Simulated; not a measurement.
# Si2Cu2Lu2, PBE0: a self-consistent calculation at fixed positions

Program: an electronic-structure code (development build), plane waves with its own PAW datasets. The cell is strained, with displaced atoms. It was generated, and needn't be a real material.

## Input

Lengths are in Å, energies in eV and positions fractional. Keys for the starting density, mixing and convergence are left out.

```yaml
crystal:
  lattice:
    - [2.06838, 3.583992, 0.000267]
    - [-2.070104, 3.584987, -4.4e-05]
    - [0.000531, 0.000219, 7.061791]
  atoms:
    - { symbol: Si, position: [0.370865, 0.309808, 0.729405] }
    - { symbol: Si, position: [0.614139, 0.699771, 0.208181] }
    - { symbol: Cu, position: [0.354053, 0.331937, 0.260633] }
    - { symbol: Cu, position: [0.656339, 0.690962, 0.735096] }
    - { symbol: Lu, position: [0.0173, 0.051437, 0.019217] }
    - { symbol: Lu, position: [0.984826, 0.989801, 0.50929] }
kpoints:
  mp_grid: { grid: [3, 3, 2], shift: [0, 0, 0] }
magnetization:
  spin_polarized: false
scf:
  occupations: { method: methfessel_paxton, width: 0.1441 }
hamiltonian:
  pseudopotentials: { kind: paw }
  xc: pbe0
basis:
  ecutwfc: 420
```

## Result

The hybrid ran on the mesh above. Its free energy and density were then corrected to a 5×5×3 mesh, by adding the change that a PBE run showed between the two meshes.

- Free energy: -43984.2878 eV per cell, -7330.7146 eV per atom (its zero depends on the PAW datasets)
- Valence electrons: 96
- k-points at the start of the run: 10
- Spin: not polarised

Electrons near each atom are the smooth valence density's integral over a sphere (radii in Å: Si 1.40, Cu 1.40, Lu 1.40). The spheres may overlap, only waves up to 11 Å⁻¹ are summed, and the values aren't ionic charges.

| Atom | Electrons |
|---|---|
| Si 1 | 3.58 |
| Si 2 | 3.66 |
| Cu 3 | 18.89 |
| Cu 4 | 18.90 |
| Lu 5 | 22.96 |
| Lu 6 | 22.89 |

Long-wave Fourier components of the smooth valence density, as the integral over the cell of the density times exp(-iG·r), in electrons:

| h k l | d, Å | Re | Im |
|---|---|---|---|
| 0 0 1 | 7.062 | -2.58 | -1.38 |
| 0 1 0 | 3.585 | 22.1 | -3.78 |
| 1 1 0 | 3.584 | 19.2 | -3.36 |
| 1 0 0 | 3.583 | 16.7 | 0.23 |
| 0 0 2 | 3.531 | 2.94 | -8.87 |
| 0 1 -1 | 3.197 | 25.3 | -7.53 |
| 0 1 1 | 3.196 | -25.3 | -5.77 |
| 1 1 1 | 3.196 | 22.2 | -14.3 |
| 1 1 -1 | 3.196 | -22.9 | -6.82 |
| 1 0 1 | 3.196 | -21.8 | -3.82 |
| 1 0 -1 | 3.195 | 24.0 | -3.37 |
| 0 1 -2 | 2.516 | 37.8 | 0.67 |
| 1 1 2 | 2.515 | 36.5 | -9.47 |
| 0 1 2 | 2.515 | 43.7 | -9.45 |

This state isn't known to be the ground state.
